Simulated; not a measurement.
# KErTe2, PBE: a self-consistent calculation at fixed positions

Program: an electronic-structure code (development build), plane waves with its own PAW datasets. The cell matches entry 2000778 of the Crystallography Open Database, at 1.046 times its volume per atom.

## Input

Lengths are in Å, energies in eV and positions fractional. Keys for the starting density, mixing and convergence are left out.

```yaml
crystal:
  lattice:
    - [2.238082, 3.87647, 0.0]
    - [-2.238082, 3.87647, 0.0]
    - [0.0, -2.58431, 8.211377]
  atoms:
    - { symbol: K, position: [0.5, 0.5, 0.5] }
    - { symbol: Er, position: [0.0, 0.0, 0.0] }
    - { symbol: Te, position: [0.26353, 0.26353, 0.79059] }
    - { symbol: Te, position: [0.73647, 0.73647, 0.20941] }
kpoints:
  mp_grid: { grid: [5, 5, 3], shift: [0.5, 0.5, 0.0] }
magnetization:
  spin_polarized: false
scf:
  occupations: { method: fermi_dirac }
  lower_state_search: "off"
hamiltonian:
  pseudopotentials: { kind: paw }
  xc: pbe
basis:
  ecutwfc: 420
```

## Result

- Free energy: -27588.8871 eV per cell, -6897.2218 eV per atom (its zero depends on the PAW datasets)
- Energy extrapolated to zero smearing: -27588.5892 eV per cell
- Valence electrons: 63
- k-points at the start of the run: 24
- Spin: not polarised

Electrons near each atom are the smooth valence density's integral over a sphere (radii in Å: K 1.40, Er 1.40, Te 1.40). The spheres may overlap, only waves up to 11 Å⁻¹ are summed, and the values aren't ionic charges.

| Atom | Electrons |
|---|---|
| K 1 | 7.84 |
| Er 2 | 19.89 |
| Te 3 | 14.19 |
| Te 4 | 14.19 |

Long-wave Fourier components of the smooth valence density, as its integral over the cell times exp(-iG·r), in electrons:

| h k l | d, Å | Re | Im |
|---|---|---|---|
| 0 0 1 | 8.211 | 19.8 | 0.00 |
| 0 0 2 | 4.106 | 2.67 | 0.00 |
| 0 1 0 | 3.829 | 8.54 | 0.00 |
| 1 0 0 | 3.829 | 8.54 | 0.00 |
| 1 1 -1 | 3.829 | 8.55 | 0.00 |
| 0 1 -1 | 3.698 | 0.35 | 0.00 |
| 1 0 -1 | 3.698 | 0.35 | 0.00 |
| 1 1 0 | 3.698 | 0.35 | 0.00 |
| 0 1 1 | 3.281 | 39.9 | 0.00 |
| 1 0 1 | 3.281 | 39.9 | 0.00 |
| 1 1 -2 | 3.281 | 39.9 | 0.00 |
| 0 1 -2 | 3.046 | 1.67 | 0.00 |
| 1 0 -2 | 3.046 | 1.67 | 0.00 |
| 1 1 1 | 3.046 | 1.67 | 0.00 |

This state isn't known to be the ground state.
